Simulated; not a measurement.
# Te10Hf2, r2SCAN: a self-consistent calculation at fixed positions

Program: an electronic-structure code (development build), plane waves with its own PAW datasets. The cell is strained, with displaced atoms. It was generated, and needn't be a real material.

## Input

Lengths are in Å, energies in eV and positions fractional. Keys for the starting density, mixing and convergence are left out.

```yaml
crystal:
  lattice:
    - [4.038621, 0.017177, -0.037415]
    - [1.987994, -7.414279, -0.012392]
    - [0.129258, 0.011967, -13.744412]
  atoms:
    - { symbol: Te, position: [0.664174, 0.66486, 0.739439] }
    - { symbol: Te, position: [0.342635, 0.339405, 0.252625] }
    - { symbol: Te, position: [0.236241, 0.58574, 0.560802] }
    - { symbol: Te, position: [0.841454, 0.416319, 0.062986] }
    - { symbol: Te, position: [0.777874, 0.417769, 0.43407] }
    - { symbol: Te, position: [0.220389, 0.563549, 0.94786] }
    - { symbol: Hf, position: [0.358662, 0.33703, 0.75954] }
    - { symbol: Hf, position: [0.719356, 0.601559, 0.252139] }
    - { symbol: Te, position: [0.916502, 0.153684, 0.866774] }
    - { symbol: Te, position: [0.060302, 0.838833, 0.351516] }
    - { symbol: Te, position: [0.060527, 0.861474, 0.140692] }
    - { symbol: Te, position: [0.916111, 0.139184, 0.661651] }
kpoints:
  mp_grid: { grid: [5, 3, 2], shift: [0.0, 0.0, 0.5] }
magnetization:
  spin_polarized: false
scf:
  occupations: { method: fermi_dirac }
  lower_state_search: "off"
hamiltonian:
  pseudopotentials: { kind: paw }
  xc: r2scan
basis:
  ecutwfc: 500
```

## Result

- Free energy: -101419.1005 eV per cell, -8451.5917 eV per atom (its zero depends on the PAW datasets)
- Energy extrapolated to zero smearing: -101419.0827 eV per cell
- Valence electrons: 212
- k-points at the start of the run: 15
- Spin: not polarised

Electrons near each atom are the smooth valence density's integral over a sphere (radii in Å: Te 1.40, Hf 1.40). The spheres may overlap, only waves up to 11 Å⁻¹ are summed, and the values aren't ionic charges.

| Atom | Electrons |
|---|---|
| Te 1 | 14.05 |
| Te 2 | 14.20 |
| Te 3 | 13.99 |
| Te 4 | 14.13 |
| Te 5 | 14.09 |
| Te 6 | 14.11 |
| Hf 7 | 23.88 |
| Hf 8 | 23.91 |
| Te 9 | 14.16 |
| Te 10 | 14.08 |
| Te 11 | 14.03 |
| Te 12 | 14.18 |

Long-wave Fourier components of the smooth valence density, as the integral over the cell of the density times exp(-iG·r), in electrons:

| h k l | d, Å | Re | Im |
|---|---|---|---|
| 0 0 1 | 13.743 | 3.09 | -1.30 |
| 0 1 0 | 7.423 | -62.9 | -6.92 |
| 0 0 2 | 6.871 | -49.2 | 2.32 |
| 0 1 -1 | 6.535 | -34.7 | -14.4 |
| 0 1 1 | 6.527 | 36.6 | 2.54 |
| 0 1 -2 | 5.046 | -4.55 | 8.59 |
| 0 1 2 | 5.038 | 7.92 | 2.84 |
| 0 0 3 | 4.581 | 5.52 | -2.64 |
| 1 0 0 | 3.905 | 23.4 | 5.65 |
| 0 1 -3 | 3.901 | 14.0 | 11.3 |
| 0 1 3 | 3.896 | -16.6 | -1.29 |
| 1 1 0 | 3.888 | 25.1 | 3.75 |
| 1 0 1 | 3.775 | 22.3 | -13.8 |
| 1 1 1 | 3.759 | -19.8 | 4.58 |

This state isn't known to be the ground state.
